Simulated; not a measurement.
# Ca2Al4O8, PBE: a self-consistent calculation at fixed positions

Program: an electronic-structure code (development build), plane waves with its own PAW datasets. The cell is a known structure type with other elements put in, at an estimated volume. It was generated, and needn't be a real material.

## Input

Lengths are in Å, energies in eV and positions fractional. Keys for the starting density, mixing and convergence are left out.

```yaml
crystal:
  lattice:
    - [5.224351, 0.0, 0.0]
    - [2.612175, -5.73074, 0.0]
    - [0.0, 0.0, -5.221713]
  atoms:
    - { symbol: Ca, position: [0.25, 0.5, 0.75] }
    - { symbol: Ca, position: [0.75, 0.5, 0.25] }
    - { symbol: Al, position: [0.58227, 0.83546, 0.75] }
    - { symbol: Al, position: [0.91773, 0.16454, 0.75] }
    - { symbol: Al, position: [0.41773, 0.16454, 0.25] }
    - { symbol: Al, position: [0.08227, 0.83546, 0.25] }
    - { symbol: O, position: [0.48323, 0.70094, 0.9135] }
    - { symbol: O, position: [0.01677, 0.29906, 0.9135] }
    - { symbol: O, position: [0.68417, 0.29906, 0.5865] }
    - { symbol: O, position: [0.81583, 0.70094, 0.5865] }
    - { symbol: O, position: [0.51677, 0.29906, 0.0865] }
    - { symbol: O, position: [0.98323, 0.70094, 0.0865] }
    - { symbol: O, position: [0.31583, 0.70094, 0.4135] }
    - { symbol: O, position: [0.18417, 0.29906, 0.4135] }
kpoints:
  mp_grid: { grid: [4, 3, 4], shift: [0.5, 0.0, 0.5] }
magnetization:
  spin_polarized: false
scf:
  occupations: { method: gaussian, width: 0.2202 }
  lower_state_search: "off"
hamiltonian:
  pseudopotentials: { kind: paw }
  xc: pbe
basis:
  ecutwfc: 420
```

## Result

- Free energy: -10317.4228 eV per cell, -736.9588 eV per atom (its zero depends on the PAW datasets)
- Energy extrapolated to zero smearing: -10317.4227 eV per cell
- Valence electrons: 80
- k-points at the start of the run: 12
- Spin: not polarised

Electrons near each atom are the smooth valence density's integral over a sphere (radii in Å: Ca 1.40, Al 1.40, O 0.95). The spheres may overlap, only waves up to 11 Å⁻¹ are summed, and the values aren't ionic charges.

| Atom | Electrons |
|---|---|
| Ca 1 | 8.96 |
| Ca 2 | 8.96 |
| Al 3 | 6.04 |
| Al 4 | 6.04 |
| Al 5 | 6.04 |
| Al 6 | 6.04 |
| O 7 | 5.89 |
| O 8 | 5.89 |
| O 9 | 5.89 |
| O 10 | 5.89 |
| O 11 | 5.89 |
| O 12 | 5.89 |
| O 13 | 5.89 |
| O 14 | 5.89 |

Long-wave Fourier components of the smooth valence density, as its integral over the cell times exp(-iG·r), in electrons:

| h k l | d, Å | Re | Im |
|---|---|---|---|
| 0 1 0 | 5.731 | -27.0 | 0.00 |
| 1 0 1 | 3.515 | 2.87 | 0.00 |
| 1 0 -1 | 3.515 | -2.87 | 0.00 |
| 1 1 1 | 3.515 | -2.87 | 0.00 |
| 1 1 -1 | 3.515 | 2.87 | 0.00 |
| 0 2 0 | 2.865 | -20.0 | 0.00 |
| 1 2 1 | 2.655 | 14.1 | 0.00 |
| 1 2 -1 | 2.655 | -14.1 | 0.00 |
| 1 -1 1 | 2.655 | -14.1 | 0.00 |
| 1 -1 -1 | 2.655 | 14.1 | 0.00 |
| 2 1 0 | 2.612 | -5.65 | 0.00 |
| 0 0 2 | 2.611 | 4.63 | 0.00 |
| 2 2 0 | 2.377 | -4.83 | 0.00 |
| 2 0 0 | 2.377 | -4.83 | 0.00 |

This state isn't known to be the ground state.
